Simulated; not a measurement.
# SmNi2Si2, PBE: a self-consistent calculation at fixed positions

Program: an electronic-structure code (development build), plane waves with its own PAW datasets. The cell is a slab in vacuum. It was generated, and needn't be a real material.

## Input

Lengths are in Å, energies in eV and positions fractional. Keys for the starting density, mixing and convergence are left out.

```yaml
crystal:
  lattice:
    - [5.9097, 0.0, 0.0]
    - [0.044838, -5.695411, 0.0]
    - [0.0, 0.0, 15.270479]
  atoms:
    - { symbol: Sm, position: [0.182644, 0.578341, 0.124951] }
    - { symbol: Ni, position: [0.714576, 0.846526, 0.139702] }
    - { symbol: Ni, position: [0.735582, 0.348709, 0.128077] }
    - { symbol: Si, position: [0.395891, 0.040762, 0.081598] }
    - { symbol: Si, position: [0.775177, 0.556742, 0.029848] }
kpoints:
  mp_grid: { grid: [3, 3, 1], shift: [0.0, 0.5, 0.0] }
magnetization:
  spin_polarized: true
scf:
  occupations: { method: fermi_dirac }
hamiltonian:
  pseudopotentials: { kind: paw }
  xc: pbe
basis:
  ecutwfc: 420
```

## Result

- Free energy: -21190.7262 eV per cell, -4238.1452 eV per atom (its zero depends on the PAW datasets)
- Energy extrapolated to zero smearing: -21190.5287 eV per cell
- Valence electrons: 60
- k-points at the start of the run: 5
- Spin: collinear
- Total spin moment of the cell: about 7.0 μB

Electrons near each atom are the smooth valence density's integral over a sphere (radii in Å: Sm 1.40, Ni 1.38, Si 1.40). The spheres may overlap, only waves up to 11 Å⁻¹ are summed, and the values aren't ionic charges. The spin moments are the program's own, from other spheres that don't overlap.

| Atom | Electrons | Spin moment, μB |
|---|---|---|
| Sm 1 | 13.71 | 5.67 |
| Ni 2 | 17.35 | 0.24 |
| Ni 3 | 17.62 | 0.07 |
| Si 4 | 2.92 | 0.12 |
| Si 5 | 3.64 | 0.01 |

Long-wave Fourier components of the smooth valence density, as its integral over the cell times exp(-iG·r), in electrons:

| h k l | d, Å | Re | Im |
|---|---|---|---|
| 0 0 1 | 15.271 | 41.8 | -40.0 |
| 0 0 2 | 7.635 | 1.06 | -52.2 |
| 1 0 0 | 5.910 | -1.62 | 22.1 |
| 0 1 0 | 5.695 | -11.4 | 6.50 |
| 1 0 1 | 5.511 | 14.6 | 15.8 |
| 1 0 -1 | 5.511 | -16.7 | 13.4 |
| 0 1 1 | 5.336 | -3.88 | 10.6 |
| 0 1 -1 | 5.336 | -13.5 | -2.81 |
| 0 0 3 | 5.090 | -32.8 | -31.6 |
| 1 0 2 | 4.673 | 20.1 | -0.60 |
| 1 0 -2 | 4.673 | -19.6 | -3.51 |
| 0 1 2 | 4.565 | 3.17 | 8.23 |
| 0 1 -2 | 4.565 | -7.47 | -11.1 |
| 1 1 0 | 4.117 | -3.10 | 6.24 |

This state isn't known to be the ground state. An open f shell has many self-consistent states, and a run often ends in a higher one.
